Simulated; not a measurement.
# Sb3HgBe4Na4, PBE: a self-consistent calculation at fixed positions

Program: an electronic-structure code (development build), plane waves with its own PAW datasets. The cell is a crystal's, with a point defect. It was generated, and needn't be a real material.

## Input

Lengths are in Å, energies in eV and positions fractional. Keys for the starting density, mixing and convergence are left out.

```yaml
crystal:
  lattice:
    - [6.337927, 3.628621, -0.033689]
    - [-2.165073, 3.719434, 0.080488]
    - [4.123105, 0.08949, 9.288958]
  atoms:
    - { symbol: Sb, position: [0.043198, 0.643594, 0.235832] }
    - { symbol: Sb, position: [0.547764, 0.148098, 0.261981] }
    - { symbol: Hg, position: [0.493352, 0.831135, 0.716405] }
    - { symbol: Sb, position: [0.930278, 0.401596, 0.782836] }
    - { symbol: Be, position: [0.293879, 0.315831, 0.773512] }
    - { symbol: Be, position: [0.778563, 0.833765, 0.71245] }
    - { symbol: Be, position: [0.236486, 0.142309, 0.281483] }
    - { symbol: Be, position: [0.697625, 0.674551, 0.27501] }
    - { symbol: Na, position: [0.008889, 0.954185, 0.964589] }
    - { symbol: Na, position: [0.477829, 0.47095, 0.995801] }
    - { symbol: Na, position: [0.27008, 0.748617, 0.489367] }
    - { symbol: Na, position: [0.767931, 0.264875, 0.472239] }
kpoints:
  mp_grid: { grid: [3, 4, 2], shift: [0.5, 0.5, 0.0] }
magnetization:
  spin_polarized: false
scf:
  occupations: { method: fermi_dirac }
  lower_state_search: "off"
hamiltonian:
  pseudopotentials: { kind: paw }
  xc: pbe
basis:
  ecutwfc: 420
```

## Result

- Free energy: -39582.2009 eV per cell, -3298.5167 eV per atom (its zero depends on the PAW datasets)
- Energy extrapolated to zero smearing: -39582.1529 eV per cell
- Valence electrons: 109
- k-points at the start of the run: 12
- Spin: not polarised

Electrons near each atom are the smooth valence density's integral over a sphere (radii in Å: Sb 1.40, Hg 1.40, Be 1.31, Na 1.40). The spheres may overlap, only waves up to 11 Å⁻¹ are summed, and the values aren't ionic charges.

| Atom | Electrons |
|---|---|
| Sb 1 | 13.17 |
| Sb 2 | 13.34 |
| Hg 3 | 18.74 |
| Sb 4 | 13.14 |
| Be 5 | 1.51 |
| Be 6 | 1.96 |
| Be 7 | 1.72 |
| Be 8 | 1.78 |
| Na 9 | 8.26 |
| Na 10 | 8.21 |
| Na 11 | 8.22 |
| Na 12 | 8.26 |

Long-wave Fourier components of the smooth valence density, as its integral over the cell times exp(-iG·r), in electrons:

| h k l | d, Å | Re | Im |
|---|---|---|---|
| 0 0 1 | 9.341 | -1.73 | 4.32 |
| 1 0 0 | 6.823 | -6.37 | 3.66 |
| 1 0 1 | 6.781 | 4.76 | -5.57 |
| 1 0 -1 | 4.760 | 10.6 | 2.73 |
| 1 0 2 | 4.717 | 0.83 | 4.03 |
| 0 0 2 | 4.670 | -24.1 | 5.77 |
| 0 1 0 | 4.227 | -2.51 | 7.69 |
| 0 1 -1 | 4.157 | 3.66 | -2.55 |
| 1 -1 1 | 3.717 | 0.42 | -3.18 |
| 1 1 0 | 3.695 | 6.27 | -1.03 |
| 2 0 1 | 3.651 | 5.55 | 5.83 |
| 0 1 1 | 3.604 | -11.6 | -1.93 |
| 1 -1 0 | 3.499 | -30.9 | -0.02 |
| 0 1 -2 | 3.478 | -11.3 | -2.79 |

This state isn't known to be the ground state.
